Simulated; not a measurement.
# Se8Nd4Cu4, r2SCAN: a self-consistent calculation at fixed positions

Program: an electronic-structure code (development build), plane waves with its own PAW datasets. The cell is strained, with displaced atoms. It was generated, and needn't be a real material.

## Input

Lengths are in Å, energies in eV and positions fractional. Keys for the starting density, mixing and convergence are left out.

```yaml
crystal:
  lattice:
    - [6.739241, 0.103527, 0.030203]
    - [0.114738, 7.55736, -0.069477]
    - [-0.884253, -0.079993, 6.686432]
  atoms:
    - { symbol: Se, position: [0.39012, 0.627674, 0.724902] }
    - { symbol: Se, position: [0.563553, 0.083221, 0.84253] }
    - { symbol: Se, position: [0.606179, 0.361435, 0.293009] }
    - { symbol: Se, position: [0.380948, 0.871477, 0.205259] }
    - { symbol: Nd, position: [0.826061, 0.05763, 0.201498] }
    - { symbol: Nd, position: [0.264632, 0.487213, 0.278748] }
    - { symbol: Nd, position: [0.187995, 0.913776, 0.841353] }
    - { symbol: Nd, position: [0.794822, 0.442077, 0.647134] }
    - { symbol: Cu, position: [0.429294, 0.186478, 0.485876] }
    - { symbol: Cu, position: [0.553816, 0.675589, 0.039611] }
    - { symbol: Cu, position: [0.604102, 0.835566, 0.559396] }
    - { symbol: Cu, position: [0.446493, 0.301595, 0.929016] }
    - { symbol: Se, position: [0.097757, 0.209573, 0.510799] }
    - { symbol: Se, position: [0.991352, 0.715289, 0.022336] }
    - { symbol: Se, position: [0.938891, 0.75764, 0.522504] }
    - { symbol: Se, position: [0.096805, 0.258513, 0.004306] }
kpoints:
  mp_grid: { grid: [3, 3, 3], shift: [0.0, 0.5, 0.5] }
magnetization:
  spin_polarized: false
scf:
  occupations: { method: gaussian, width: 0.046 }
  lower_state_search: standard
hamiltonian:
  pseudopotentials: { kind: paw }
  xc: r2scan
basis:
  ecutwfc: 500
```

## Result

- Free energy: -99734.9408 eV per cell, -6233.4338 eV per atom (its zero depends on the PAW datasets)
- Energy extrapolated to zero smearing: -99734.8968 eV per cell
- Valence electrons: 260
- k-points at the start of the run: 14
- Spin: not polarised

Electrons near each atom are the smooth valence density's integral over a sphere (radii in Å: Se 1.40, Nd 1.40, Cu 1.40). The spheres may overlap, only waves up to 11 Å⁻¹ are summed, and the values aren't ionic charges.

| Atom | Electrons |
|---|---|
| Se 1 | 15.26 |
| Se 2 | 15.80 |
| Se 3 | 15.52 |
| Se 4 | 15.27 |
| Nd 5 | 11.52 |
| Nd 6 | 11.75 |
| Nd 7 | 11.81 |
| Nd 8 | 11.56 |
| Cu 9 | 18.72 |
| Cu 10 | 18.66 |
| Cu 11 | 18.45 |
| Cu 12 | 19.19 |
| Se 13 | 15.28 |
| Se 14 | 15.26 |
| Se 15 | 15.20 |
| Se 16 | 15.27 |

Long-wave Fourier components of the smooth valence density, as its integral over the cell times exp(-iG·r), in electrons:

| h k l | d, Å | Re | Im |
|---|---|---|---|
| 0 1 0 | 7.554 | 4.43 | -2.60 |
| 0 0 1 | 6.689 | 5.68 | 3.86 |
| 1 0 0 | 6.683 | -46.8 | -12.8 |
| 1 1 0 | 5.076 | -12.8 | 6.94 |
| 1 0 -1 | 5.058 | -5.55 | -8.24 |
| 0 1 -1 | 5.056 | -0.52 | 2.29 |
| 0 1 1 | 4.961 | -12.6 | 9.32 |
| 1 -1 0 | 4.938 | 16.3 | -6.23 |
| 1 0 1 | 4.455 | -3.09 | -17.9 |
| 1 1 -1 | 4.274 | 19.3 | 11.3 |
| 1 -1 -1 | 4.135 | -9.01 | 5.61 |
| 1 1 1 | 3.847 | 21.7 | -10.5 |
| 1 -1 1 | 3.828 | 5.94 | 1.49 |
| 0 2 0 | 3.777 | -60.1 | 0.93 |

This state isn't known to be the ground state.
